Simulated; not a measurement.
# Ir2Sn2, r2SCANh: a self-consistent calculation at fixed positions

Program: an electronic-structure code (development build), plane waves with its own PAW datasets. The cell is strained, with displaced atoms. It was generated, and needn't be a real material.

## Input

Lengths are in Å, energies in eV and positions fractional. Keys for the starting density, mixing and convergence are left out.

```yaml
crystal:
  lattice:
    - [2.018292, 3.440915, 0.05124]
    - [-1.837851, 3.336738, 0.075856]
    - [-0.034821, 0.1038, 5.424641]
  atoms:
    - { symbol: Ir, position: [0.988492, 0.986069, 0.991758] }
    - { symbol: Ir, position: [0.064587, 0.976348, 0.523822] }
    - { symbol: Sn, position: [0.287365, 0.318396, 0.270883] }
    - { symbol: Sn, position: [0.691121, 0.667824, 0.750647] }
kpoints:
  mp_grid: { grid: [4, 4, 2], shift: [0, 0, 0] }
magnetization:
  spin_polarized: false
scf:
  occupations: { method: fermi_dirac, width: 0.0231 }
hamiltonian:
  pseudopotentials: { kind: paw }
  xc: r2scanh
basis:
  ecutwfc: 500
```

## Result

The hybrid ran on the mesh above. Its free energy and density were then corrected to a 5×6×4 mesh, by adding the change that an r2SCAN run showed between the two meshes.

- Free energy: -35971.0546 eV per cell, -8992.7637 eV per atom (its zero depends on the PAW datasets)
- Valence electrons: 62
- k-points at the start of the run: 20
- Spin: not polarised

Electrons near each atom are the smooth valence density's integral over a sphere (radii in Å: Ir 1.40, Sn 1.40). The spheres may overlap, only waves up to 11 Å⁻¹ are summed, and the values aren't ionic charges.

| Atom | Electrons |
|---|---|
| Ir 1 | 16.39 |
| Ir 2 | 16.61 |
| Sn 3 | 12.69 |
| Sn 4 | 12.76 |

Long-wave Fourier components of the smooth valence density, as the integral over the cell of the density times exp(-iG·r), in electrons:

| h k l | d, Å | Re | Im |
|---|---|---|---|
| 0 0 1 | 5.421 | -1.31 | 2.98 |
| 1 0 0 | 3.428 | 16.2 | -4.02 |
| 1 1 0 | 3.383 | 9.09 | -2.53 |
| 0 1 0 | 3.272 | 13.6 | 2.23 |
| 1 1 1 | 2.921 | 12.4 | 6.51 |
| 1 0 1 | 2.906 | -13.4 | 6.40 |
| 1 0 -1 | 2.889 | 15.5 | 4.78 |
| 0 1 1 | 2.840 | -13.4 | 1.66 |
| 1 1 -1 | 2.822 | -9.87 | 0.33 |
| 0 1 -1 | 2.764 | 14.1 | -0.85 |
| 0 0 2 | 2.711 | 2.95 | 0.28 |
| 1 1 2 | 2.156 | 18.9 | -1.97 |
| 1 0 2 | 2.133 | 15.9 | -3.30 |
| 0 1 2 | 2.120 | 18.8 | -0.33 |

This state isn't known to be the ground state.
